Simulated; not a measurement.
# Er2Sr2Cu2Se6Br, a composed functional +U: a self-consistent calculation at fixed positions

Program: an electronic-structure code (development build), plane waves with its own PAW datasets. The cell is a crystal's, with a point defect. It was generated, and needn't be a real material.

## Input

Lengths are in Å, energies in eV and positions fractional. Keys for the starting density, mixing and convergence are left out.

```yaml
crystal:
  lattice:
    - [4.325416, -0.00196, 0.008309]
    - [2.165953, -7.147017, 0.006249]
    - [-0.02129, 0.003242, -11.011177]
  atoms:
    - { symbol: Er, position: [0.012271, 0.008232, 0.995916] }
    - { symbol: Er, position: [0.994382, 0.992739, 0.50616] }
    - { symbol: Sr, position: [0.741867, 0.488344, 0.753241] }
    - { symbol: Sr, position: [0.287682, 0.482191, 0.247716] }
    - { symbol: Cu, position: [0.477434, 0.047914, 0.756032] }
    - { symbol: Cu, position: [0.522738, 0.96815, 0.256143] }
    - { symbol: Se, position: [0.335438, 0.263362, 0.931861] }
    - { symbol: Se, position: [0.646654, 0.711172, 0.431669] }
    - { symbol: Se, position: [0.684561, 0.722315, 0.081625] }
    - { symbol: Se, position: [0.356962, 0.261264, 0.562161] }
    - { symbol: Se, position: [0.072727, 0.852256, 0.748676] }
    - { symbol: Se, position: [0.929573, 0.157551, 0.251865] }
    - { symbol: Br, position: [0.890669, 0.444245, 0.459632] }
kpoints:
  mp_grid: { grid: [4, 3, 2], shift: [0.5, 0.0, 0.0] }
magnetization:
  spin_polarized: false
scf:
  occupations: { method: fermi_dirac }
hamiltonian:
  pseudopotentials: { kind: paw }
  xc:
    exchange: { pbe: { weight: 1.0, kappa: 1.017, mu: 0.1123 } }
    correlation: { pbe: { weight: 1.0, beta: 0.088 } }
  hubbard:
    projectors: all-electron-ortho-atomic
    sites: [{ species: Cu, l: d, u_eff: 5.01 }]
basis:
  ecutwfc: 420
```

## Result

- Free energy: -79138.3596 eV per cell, -6087.5661 eV per atom (its zero depends on the PAW datasets)
- Energy extrapolated to zero smearing: -79137.7365 eV per cell
- Valence electrons: 205
- k-points at the start of the run: 12
- Spin: not polarised

Electrons near each atom are the smooth valence density's integral over a sphere (radii in Å: Er 1.40, Sr 1.40, Cu 1.40, Se 1.40, Br 1.40). The spheres may overlap, only waves up to 11 Å⁻¹ are summed, and the values aren't ionic charges.

| Atom | Electrons |
|---|---|
| Er 1 | 19.85 |
| Er 2 | 19.91 |
| Sr 3 | 7.90 |
| Sr 4 | 7.98 |
| Cu 5 | 18.44 |
| Cu 6 | 18.37 |
| Se 7 | 15.03 |
| Se 8 | 15.54 |
| Se 9 | 14.95 |
| Se 10 | 15.16 |
| Se 11 | 15.06 |
| Se 12 | 15.08 |
| Br 13 | 6.78 |

Eigenvalues of the Hubbard occupation matrices (for one spin):

- Cu 5 3d: 0.98 0.99 0.99 0.99 0.99
- Cu 6 3d: 0.98 0.99 0.99 0.99 0.99

Long-wave Fourier components of the smooth valence density, as its integral over the cell times exp(-iG·r), in electrons:

| h k l | d, Å | Re | Im |
|---|---|---|---|
| 0 0 1 | 11.011 | -6.97 | -2.01 |
| 0 1 0 | 7.146 | 61.4 | -6.55 |
| 0 1 -1 | 5.996 | -3.32 | -5.02 |
| 0 1 1 | 5.993 | 13.9 | 4.24 |
| 0 0 2 | 5.506 | 0.29 | 4.14 |
| 0 1 -2 | 4.362 | -11.4 | -0.31 |
| 0 1 2 | 4.360 | -4.03 | -1.78 |
| 1 1 0 | 4.141 | -15.4 | -4.55 |
| 1 0 0 | 4.139 | -0.95 | 2.84 |
| 1 1 -1 | 3.881 | 17.5 | -1.30 |
| 1 0 -1 | 3.879 | -22.0 | -5.47 |
| 1 1 1 | 3.871 | -19.8 | 4.36 |
| 1 0 1 | 3.870 | 23.2 | -2.97 |
| 0 0 3 | 3.670 | -6.73 | -0.27 |

This state isn't known to be the ground state.
